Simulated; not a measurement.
# Ta5O11, r2SCAN: a self-consistent calculation at fixed positions

Program: an electronic-structure code (development build), plane waves with its own PAW datasets. The system is an isolated atom, molecule or cluster in a periodic box.

## Input

Lengths are in Å, energies in eV and positions fractional. Keys for the starting density, mixing and convergence are left out.

```yaml
crystal:
  lattice:
    - [12.912879, 0.0, 0.0]
    - [0.0, 14.558266, 0.0]
    - [0.0, 0.0, 15.572178]
  atoms:
    - { symbol: Ta, position: [0.503016921, 0.552003622, 0.510546242] }
    - { symbol: O, position: [0.520529193, 0.548519411, 0.383902369] }
    - { symbol: O, position: [0.382911167, 0.455921034, 0.503105861] }
    - { symbol: O, position: [0.603393626, 0.636969256, 0.519657644] }
    - { symbol: O, position: [0.398330378, 0.648865423, 0.49471636] }
    - { symbol: O, position: [0.595799392, 0.453434505, 0.534928629] }
    - { symbol: Ta, position: [0.542325793, 0.532681298, 0.274364861] }
    - { symbol: O, position: [0.476273893, 0.557227348, 0.636612166] }
    - { symbol: O, position: [0.432240673, 0.445767987, 0.258071218] }
    - { symbol: Ta, position: [0.296629797, 0.736895527, 0.474445322] }
    - { symbol: O, position: [0.657934676, 0.633023858, 0.284981141] }
    - { symbol: Ta, position: [0.449047899, 0.561241457, 0.754026391] }
    - { symbol: O, position: [0.642054316, 0.439499538, 0.286836157] }
    - { symbol: O, position: [0.437037367, 0.63371298, 0.245973609] }
    - { symbol: Ta, position: [0.703370203, 0.355109359, 0.544047503] }
    - { symbol: O, position: [0.592895937, 0.263104473, 0.546913808] }
kpoints:
  mp_grid: { grid: [1, 1, 1], shift: [0.0, 0.0, 0.0] }
magnetization:
  spin_polarized: false
scf:
  occupations: { method: fermi_dirac }
  lower_state_search: "off"
hamiltonian:
  pseudopotentials: { kind: paw }
  xc: r2scan
basis:
  ecutwfc: 500
```

## Result

- Free energy: -55946.2128 eV per cell, -3496.6383 eV per atom (its zero depends on the PAW datasets)
- Energy extrapolated to zero smearing: -55945.6980 eV per cell
- Valence electrons: 131
- k-points at the start of the run: 1
- Spin: not polarised

Electrons near each atom are the smooth valence density's integral over a sphere (radii in Å: Ta 1.40, O 0.95). The spheres may overlap, only waves up to 11 Å⁻¹ are summed, and the values aren't ionic charges.

| Atom | Electrons |
|---|---|
| Ta 1 | 12.18 |
| O 2 | 5.89 |
| O 3 | 5.39 |
| O 4 | 5.65 |
| O 5 | 5.75 |
| O 6 | 5.73 |
| Ta 7 | 12.25 |
| O 8 | 5.74 |
| O 9 | 5.46 |
| Ta 10 | 10.91 |
| O 11 | 5.35 |
| Ta 12 | 10.94 |
| O 13 | 5.52 |
| O 14 | 5.39 |
| Ta 15 | 10.97 |
| O 16 | 5.45 |

Long-wave Fourier components of the smooth valence density, as its integral over the cell times exp(-iG·r), in electrons:

| h k l | d, Å | Re | Im |
|---|---|---|---|
| 0 0 1 | 15.572 | -79.0 | -17.6 |
| 0 1 0 | 14.558 | -93.9 | 22.2 |
| 1 0 0 | 12.913 | -96.9 | 7.19 |
| 0 1 1 | 10.635 | 58.4 | 4.82 |
| 0 1 -1 | 10.635 | 42.3 | -24.8 |
| 1 0 1 | 9.940 | 59.2 | 8.18 |
| 1 0 -1 | 9.940 | 48.1 | -18.2 |
| 1 1 0 | 9.660 | 97.9 | -26.9 |
| 1 -1 0 | 9.660 | 53.1 | 8.62 |
| 1 1 1 | 8.209 | -70.7 | 7.73 |
| 1 1 -1 | 8.209 | -48.1 | 21.7 |
| 1 -1 1 | 8.209 | -21.9 | -16.2 |
| 1 -1 -1 | 8.209 | -13.4 | 16.5 |
| 0 0 2 | 7.786 | 14.1 | -1.74 |

This state isn't known to be the ground state.
